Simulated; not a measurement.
# CoCl, a composed functional: a self-consistent calculation at fixed positions

Program: an electronic-structure code (development build), plane waves with its own PAW datasets. The cell is a known structure type with other elements put in, at an estimated volume. It was generated, and needn't be a real material.

## Input

Lengths are in Å, energies in eV and positions fractional. Keys for the starting density, mixing and convergence are left out.

```yaml
crystal:
  lattice:
    - [-2.65026551, 2.81887008, 0.0]
    - [2.65026551, 0.0, 3.0085515]
    - [2.65026551, 2.81887008, 0.0]
  atoms:
    - { symbol: Co, position: [0.0, 0.0, 0.0] }
    - { symbol: Cl, position: [0.5, 0.0, 0.5] }
kpoints:
  mp_grid: { grid: [6, 6, 6], shift: [0.5, 0.5, 0.5] }
magnetization:
  spin_polarized: false
scf:
  occupations: { method: fermi_dirac, width: 0.0282 }
  lower_state_search: "off"
hamiltonian:
  pseudopotentials: { kind: paw }
  xc: { exchange: r2scan, correlation: pbesol }
basis:
  ecutwfc: 500
```

## Result

- Free energy: -6220.2785 eV per cell, -3110.1393 eV per atom (its zero depends on the PAW datasets)
- Energy extrapolated to zero smearing: -6220.2685 eV per cell
- Valence electrons: 24
- k-points at the start of the run: 42
- Spin: not polarised

Electrons near each atom are the smooth valence density's integral over a sphere (radii in Å: Co 1.39, Cl 1.28). The spheres may overlap, only waves up to 11 Å⁻¹ are summed, and the values aren't ionic charges.

| Atom | Electrons |
|---|---|
| Co 1 | 15.83 |
| Cl 2 | 6.17 |

Long-wave Fourier components of the smooth valence density, as its integral over the cell times exp(-iG·r), in electrons:

| h k l | d, Å | Re | Im |
|---|---|---|---|
| 0 0 1 | 3.250 | 9.19 | 0.00 |
| 0 1 1 | 3.250 | 9.19 | 0.00 |
| 1 0 0 | 3.250 | 9.19 | 0.00 |
| 1 -1 0 | 3.250 | 9.19 | 0.00 |
| 0 1 0 | 3.009 | 16.1 | 0.00 |
| 1 0 1 | 2.819 | 15.4 | 0.00 |
| 1 -1 -1 | 2.650 | 14.7 | 0.00 |
| 1 1 1 | 2.057 | 11.5 | 0.00 |
| 1 -1 1 | 2.057 | 11.5 | 0.00 |
| 1 -2 -1 | 1.989 | 11.1 | 0.00 |
| 1 0 -1 | 1.989 | 11.1 | 0.00 |
| 0 1 2 | 1.931 | 10.7 | 0.00 |
| 2 -1 0 | 1.931 | 10.7 | 0.00 |
| 0 1 -1 | 1.780 | 7.98 | 0.00 |

This state isn't known to be the ground state.
